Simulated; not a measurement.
# Ce2Os4, r2SCAN +U with spin-orbit coupling: a self-consistent calculation at fixed positions

Program: an electronic-structure code (development build), plane waves with its own PAW datasets. The cell is strained, with displaced atoms. It was generated, and needn't be a real material.

## Input

Lengths are in Å, energies in eV and positions fractional. Keys for the starting density, mixing and convergence are left out.

```yaml
crystal:
  lattice:
    - [-0.020951, 3.892169, 3.902774]
    - [3.885915, -0.03233, 3.914153]
    - [3.850189, 3.867822, 0.003396]
  atoms:
    - { symbol: Ce, position: [0.979528, 0.996844, 0.025502] }
    - { symbol: Ce, position: [0.24838, 0.284192, 0.242155] }
    - { symbol: Os, position: [0.596865, 0.646344, 0.640165] }
    - { symbol: Os, position: [0.133355, 0.653438, 0.601364] }
    - { symbol: Os, position: [0.627024, 0.648469, 0.122436] }
    - { symbol: Os, position: [0.621839, 0.122882, 0.633201] }
kpoints:
  mp_grid: { grid: [4, 4, 4], shift: [0.0, 0.5, 0.0] }
magnetization:
  noncollinear: true
  spin_orbit: true
scf:
  occupations: { method: fermi_dirac, width: 0.0144 }
hamiltonian:
  pseudopotentials: { kind: paw_fr }
  xc: r2scan
  hubbard:
    projectors: all-electron-ortho-atomic
    sites: [{ species: Ce, l: f, u: 6.09, j: 0.87 }]
basis:
  ecutwfc: 500
```

## Result

- Free energy: -58638.8881 eV per cell, -9773.1480 eV per atom (its zero depends on the PAW datasets)
- Energy extrapolated to zero smearing: -58638.8873 eV per cell
- Valence electrons: 88
- k-points at the start of the run: 32
- Spin: spinor wavefunctions, with every site's spin moment under 0.01 μB

Electrons near each atom are the smooth valence density's integral over a sphere (radii in Å: Ce 1.40, Os 1.40). The spheres may overlap, only waves up to 11 Å⁻¹ are summed, and the values aren't ionic charges.

| Atom | Electrons |
|---|---|
| Ce 1 | 9.31 |
| Ce 2 | 9.29 |
| Os 3 | 14.86 |
| Os 4 | 14.85 |
| Os 5 | 14.86 |
| Os 6 | 14.84 |

Eigenvalues of the Hubbard occupation matrices (spin and orbital together):

- Ce 1 4f: 0.01 0.01 0.03 0.03 0.03 0.03 0.03 0.03 0.05 0.05 0.07 0.07 0.11 0.11
- Ce 2 4f: 0.01 0.01 0.03 0.03 0.03 0.03 0.04 0.04 0.06 0.06 0.08 0.08 0.09 0.09

Long-wave Fourier components of the smooth valence density, as the integral over the cell of the density times exp(-iG·r), in electrons:

| h k l | d, Å | Re | Im |
|---|---|---|---|
| 0 1 0 | 4.527 | -7.10 | 14.0 |
| 1 0 0 | 4.509 | -11.8 | 8.70 |
| 1 1 1 | 4.477 | -10.3 | -8.30 |
| 0 0 1 | 4.471 | -9.35 | 8.68 |
| 1 1 0 | 3.907 | 0.97 | 2.17 |
| 1 0 1 | 3.896 | -0.55 | -0.61 |
| 0 1 1 | 3.878 | -0.97 | 0.37 |
| 1 -1 0 | 2.769 | 6.85 | 3.84 |
| 0 1 -1 | 2.761 | 6.81 | -2.48 |
| 1 2 1 | 2.757 | 6.56 | -4.27 |
| 2 1 1 | 2.756 | 7.25 | -1.29 |
| 1 0 -1 | 2.747 | 6.92 | 5.65 |
| 1 1 2 | 2.729 | 7.15 | 1.23 |
| 1 2 0 | 2.361 | 12.9 | 12.7 |

A later search on this cell and these settings reached a state 378 meV per atom lower, so the state above isn't the ground state. An open f shell has many self-consistent states, and a run often ends in a higher one.
